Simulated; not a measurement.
# CuO2Cs2, a composed functional: a self-consistent calculation at fixed positions

Program: an electronic-structure code (development build), plane waves with its own PAW datasets. The cell is disordered. It was generated, and needn't be a real material.

## Input

Lengths are in Å, energies in eV and positions fractional. Keys for the starting density, mixing and convergence are left out.

```yaml
crystal:
  lattice:
    - [5.7797, 0.821326, -0.123348]
    - [-0.072083, 5.339297, 0.992836]
    - [-0.513981, -0.460609, 3.97848]
  atoms:
    - { symbol: Cu, position: [0.227982, 0.148551, 0.079996] }
    - { symbol: O, position: [0.551255, 0.003613, 0.695389] }
    - { symbol: O, position: [0.288172, 0.491632, 0.182745] }
    - { symbol: Cs, position: [0.725056, 0.311658, 0.184495] }
    - { symbol: Cs, position: [0.111391, 0.758844, 0.60689] }
kpoints:
  mp_grid: { grid: [3, 4, 5], shift: [0.5, 0.5, 0.5] }
magnetization:
  spin_polarized: false
scf:
  occupations: { method: fermi_dirac, width: 0.0759 }
  lower_state_search: "off"
hamiltonian:
  pseudopotentials: { kind: paw }
  xc: { exchange: r2scan, correlation: pbe }
basis:
  ecutwfc: 500
```

## Result

- Free energy: -19134.0753 eV per cell, -3826.8151 eV per atom (its zero depends on the PAW datasets)
- Energy extrapolated to zero smearing: -19133.9934 eV per cell
- Valence electrons: 49
- k-points at the start of the run: 30
- Spin: not polarised

Electrons near each atom are the smooth valence density's integral over a sphere (radii in Å: Cu 1.40, O 0.95, Cs 1.40). The spheres may overlap, only waves up to 11 Å⁻¹ are summed, and the values aren't ionic charges.

| Atom | Electrons |
|---|---|
| Cu 1 | 18.15 |
| O 2 | 5.40 |
| O 3 | 5.57 |
| Cs 4 | 6.74 |
| Cs 5 | 6.74 |

Long-wave Fourier components of the smooth valence density, as its integral over the cell times exp(-iG·r), in electrons:

| h k l | d, Å | Re | Im |
|---|---|---|---|
| 1 0 0 | 5.709 | -0.61 | -18.8 |
| 0 1 0 | 5.369 | 8.29 | -13.8 |
| 1 1 0 | 4.204 | -7.54 | -1.83 |
| 0 0 1 | 3.967 | 12.7 | -8.97 |
| 1 -1 0 | 3.672 | 4.29 | -6.52 |
| 1 0 -1 | 3.559 | 8.47 | -10.4 |
| 0 1 1 | 3.340 | -7.84 | -8.86 |
| 0 1 -1 | 3.060 | 13.9 | -19.5 |
| 1 0 1 | 3.022 | -7.60 | -14.5 |
| 1 1 -1 | 2.969 | -3.47 | -8.43 |
| 1 -1 -1 | 2.964 | 13.9 | 6.65 |
| 2 0 0 | 2.854 | -16.1 | -7.89 |
| 1 1 1 | 2.808 | -11.6 | -10.0 |
| 0 2 0 | 2.684 | 0.34 | -11.1 |

This state isn't known to be the ground state.
